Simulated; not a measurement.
# Zn2Li2, PBE: a self-consistent calculation at fixed positions

Program: an electronic-structure code (development build), plane waves with its own PAW datasets. The cell is disordered. It was generated, and needn't be a real material.

## Input

Lengths are in Å, energies in eV and positions fractional. Keys for the starting density, mixing and convergence are left out.

```yaml
crystal:
  lattice:
    - [4.305101, -0.096215, -0.409868]
    - [0.253654, 4.016309, -1.167474]
    - [-0.023168, -0.038687, 3.785653]
  atoms:
    - { symbol: Zn, position: [0.339593, 0.829613, 0.238859] }
    - { symbol: Zn, position: [0.071385, 0.313159, 0.902683] }
    - { symbol: Li, position: [0.533931, 0.48236, 0.649393] }
    - { symbol: Li, position: [0.833091, 0.00462, 0.26621] }
kpoints:
  mp_grid: { grid: [4, 5, 5], shift: [0.5, 0.5, 0.0] }
magnetization:
  spin_polarized: false
scf:
  occupations: { method: fermi_dirac }
  lower_state_search: "off"
hamiltonian:
  pseudopotentials: { kind: paw }
  xc: pbe
basis:
  ecutwfc: 420
```

## Result

- Free energy: -7046.6158 eV per cell, -1761.6539 eV per atom (its zero depends on the PAW datasets)
- Energy extrapolated to zero smearing: -7046.5959 eV per cell
- Valence electrons: 30
- k-points at the start of the run: 50
- Spin: not polarised

Electrons near each atom are the smooth valence density's integral over a sphere (radii in Å: Zn 1.40, Li 1.40). The spheres may overlap, only waves up to 11 Å⁻¹ are summed, and the values aren't ionic charges.

| Atom | Electrons |
|---|---|
| Zn 1 | 11.27 |
| Zn 2 | 11.19 |
| Li 3 | 2.85 |
| Li 4 | 3.03 |

Long-wave Fourier components of the smooth valence density, as its integral over the cell times exp(-iG·r), in electrons:

| h k l | d, Å | Re | Im |
|---|---|---|---|
| 1 0 0 | 4.301 | 2.58 | -10.2 |
| 0 1 0 | 4.009 | 0.91 | -0.74 |
| 0 0 1 | 3.611 | 6.82 | -4.28 |
| 0 1 -1 | 3.168 | -13.9 | 3.57 |
| 1 1 0 | 2.990 | 0.57 | -11.5 |
| 1 0 -1 | 2.890 | 10.3 | -10.1 |
| 1 -1 0 | 2.878 | -5.21 | 9.72 |
| 1 1 -1 | 2.689 | -3.30 | 1.89 |
| 1 0 1 | 2.656 | 2.85 | 2.44 |
| 1 -1 1 | 2.432 | -3.11 | 14.2 |
| 0 1 1 | 2.369 | 8.96 | -12.8 |
| 2 0 0 | 2.150 | 1.99 | 1.49 |
| 1 -1 -1 | 2.105 | 0.51 | -1.60 |
| 1 1 1 | 2.046 | -6.46 | -9.40 |

This state isn't known to be the ground state.
